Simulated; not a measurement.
# Li6O6, r2SCAN: a self-consistent calculation at fixed positions

Program: an electronic-structure code (development build), plane waves with its own PAW datasets. The cell is a known structure type with other elements put in, at an estimated volume. It was generated, and needn't be a real material.

## Input

Lengths are in Å, energies in eV and positions fractional. Keys for the starting density, mixing and convergence are left out.

```yaml
crystal:
  lattice:
    - [5.430123, 0.0, 0.0]
    - [-2.715061, 4.702628, 0.0]
    - [0.0, 0.0, 3.901151]
  atoms:
    - { symbol: Li, position: [0.295, 0.0, 0.0] }
    - { symbol: Li, position: [0.705, 0.705, 0.0] }
    - { symbol: Li, position: [0.0, 0.295, 0.0] }
    - { symbol: Li, position: [0.632, 0.0, 0.5] }
    - { symbol: Li, position: [0.368, 0.368, 0.5] }
    - { symbol: Li, position: [0.0, 0.632, 0.5] }
    - { symbol: O, position: [0.0, 0.0, 0.668] }
    - { symbol: O, position: [0.0, 0.0, 0.332] }
    - { symbol: O, position: [0.33333, 0.66667, 0.168] }
    - { symbol: O, position: [0.33334, 0.66667, 0.832] }
    - { symbol: O, position: [0.66667, 0.33333, 0.168] }
    - { symbol: O, position: [0.66667, 0.33334, 0.832] }
kpoints:
  mp_grid: { grid: [4, 4, 5], shift: [0.0, 0.0, 0.0] }
magnetization:
  spin_polarized: false
scf:
  occupations: { method: fermi_dirac, width: 0.0131 }
  lower_state_search: "off"
hamiltonian:
  pseudopotentials: { kind: paw }
  xc: r2scan
basis:
  ecutwfc: 500
```

## Result

- Free energy: -4642.8353 eV per cell, -386.9029 eV per atom (its zero depends on the PAW datasets)
- Energy extrapolated to zero smearing: -4642.8353 eV per cell
- Valence electrons: 54
- k-points at the start of the run: 12
- Spin: not polarised

Electrons near each atom are the smooth valence density's integral over a sphere (radii in Å: Li 1.40, O 0.95). The spheres may overlap, only waves up to 11 Å⁻¹ are summed, and the values aren't ionic charges.

| Atom | Electrons |
|---|---|
| Li 1 | 3.69 |
| Li 2 | 3.69 |
| Li 3 | 3.69 |
| Li 4 | 3.24 |
| Li 5 | 3.24 |
| Li 6 | 3.24 |
| O 7 | 6.02 |
| O 8 | 6.02 |
| O 9 | 6.02 |
| O 10 | 6.02 |
| O 11 | 6.02 |
| O 12 | 6.02 |

Long-wave Fourier components of the smooth valence density, as its integral over the cell times exp(-iG·r), in electrons:

| h k l | d, Å | Re | Im |
|---|---|---|---|
| 0 1 0 | 4.703 | 0.20 | 0.00 |
| 1 -1 0 | 4.703 | 0.20 | 0.00 |
| 1 0 0 | 4.703 | 0.20 | 0.00 |
| 0 0 1 | 3.901 | 4.90 | 0.00 |
| 0 1 1 | 3.002 | -7.00 | 0.00 |
| 0 1 -1 | 3.002 | -7.00 | 0.00 |
| 1 0 1 | 3.002 | -7.00 | 0.00 |
| 1 0 -1 | 3.002 | -7.00 | 0.00 |
| 1 -1 1 | 3.002 | -7.00 | 0.00 |
| 1 -1 -1 | 3.002 | -7.00 | 0.00 |
| 1 1 0 | 2.715 | 19.6 | 0.00 |
| 1 -2 0 | 2.715 | 19.6 | 0.00 |
| 2 -1 0 | 2.715 | 19.6 | 0.00 |
| 0 2 0 | 2.351 | 0.22 | 0.00 |

This state isn't known to be the ground state.
